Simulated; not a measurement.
# Nb3CsO10Sr2, a composed functional: a self-consistent calculation at fixed positions

Program: an electronic-structure code (development build), plane waves with its own PAW datasets. The cell is strained, with displaced atoms. It was generated, and needn't be a real material. It carries a charge of +2 e.

## Input

Lengths are in Å, energies in eV and positions fractional. Keys for the starting density, mixing and convergence are left out.

```yaml
crystal:
  lattice:
    - [3.82696705, -0.00023335, -0.0030047]
    - [-0.00023335, 3.83694424, 0.00097103]
    - [-0.0118521, 0.00383024, 15.08870699]
  atoms:
    - { symbol: Nb, position: [0.00222091, 0.99949799, 0.2830443] }
    - { symbol: Nb, position: [0.00191855, 0.99840658, 0.71629909] }
    - { symbol: Cs, position: [0.5017771, 0.50008846, 0.50018138] }
    - { symbol: Nb, position: [0.00539311, 0.99573382, 0.99888129] }
    - { symbol: O, position: [0.99767757, 0.00292839, 0.12934161] }
    - { symbol: O, position: [0.00264441, 0.99948945, 0.87210116] }
    - { symbol: O, position: [0.99792073, 0.50231956, 0.0008081] }
    - { symbol: O, position: [0.50113548, 0.99794566, 0.99991931] }
    - { symbol: Sr, position: [0.50342258, 0.50247131, 0.14478863] }
    - { symbol: Sr, position: [0.49569319, 0.50044318, 0.85496321] }
    - { symbol: O, position: [0.99626463, 0.99867318, 0.39047449] }
    - { symbol: O, position: [0.99834307, 0.00445789, 0.60954927] }
    - { symbol: O, position: [0.99372934, 0.49954461, 0.25747435] }
    - { symbol: O, position: [0.49841323, 0.9991354, 0.25681633] }
    - { symbol: O, position: [0.00225407, 0.50216232, 0.74229919] }
    - { symbol: O, position: [0.50150453, 0.99914128, 0.74013538] }
kpoints:
  mp_grid: { grid: [5, 5, 2], shift: [0.0, 0.0, 0.0] }
magnetization:
  spin_polarized: false
scf:
  occupations: { method: fermi_dirac, width: 0.0127 }
  lower_state_search: "off"
hamiltonian:
  pseudopotentials: { kind: paw }
  xc: { exchange: r2scan, correlation: pbe }
total_charge: 2
basis:
  ecutwfc: 500
```

## Result

- Free energy: -32207.6629 eV per cell, -2012.9789 eV per atom (its zero depends on the PAW datasets)
- Energy extrapolated to zero smearing: -32207.6580 eV per cell
- Valence electrons: 126
- k-points at the start of the run: 26
- Spin: not polarised

Electrons near each atom are the smooth valence density's integral over a sphere (radii in Å: Nb 1.40, Cs 1.40, O 0.95, Sr 1.40). The spheres may overlap, only waves up to 11 Å⁻¹ are summed, and the values aren't ionic charges.

| Atom | Electrons |
|---|---|
| Nb 1 | 12.92 |
| Nb 2 | 12.99 |
| Cs 3 | 6.66 |
| Nb 4 | 12.50 |
| O 5 | 5.70 |
| O 6 | 5.74 |
| O 7 | 5.86 |
| O 8 | 5.86 |
| Sr 9 | 8.05 |
| Sr 10 | 8.04 |
| O 11 | 5.89 |
| O 12 | 5.92 |
| O 13 | 5.80 |
| O 14 | 5.80 |
| O 15 | 5.80 |
| O 16 | 5.80 |

Long-wave Fourier components of the smooth valence density, as the integral over the cell of the density times exp(-iG·r), in electrons:

| h k l | d, Å | Re | Im |
|---|---|---|---|
| 0 0 1 | 15.089 | 20.2 | 0.03 |
| 0 0 2 | 7.544 | -15.9 | -0.24 |
| 0 0 3 | 5.030 | 13.2 | 0.35 |
| 0 1 0 | 3.837 | 28.8 | 0.52 |
| 1 0 0 | 3.827 | 28.7 | -0.09 |
| 0 0 4 | 3.772 | 23.5 | 0.78 |
| 0 1 1 | 3.719 | 0.95 | 0.46 |
| 0 1 -1 | 3.718 | 1.04 | 0.38 |
| 1 0 -1 | 3.711 | 0.54 | -0.35 |
| 1 0 1 | 3.708 | 1.62 | -0.34 |
| 0 1 2 | 3.421 | -6.14 | 0.06 |
| 0 1 -2 | 3.419 | -5.76 | 0.15 |
| 1 0 -2 | 3.415 | -6.30 | -0.21 |
| 1 0 2 | 3.411 | -5.61 | 0.17 |

This state isn't known to be the ground state.
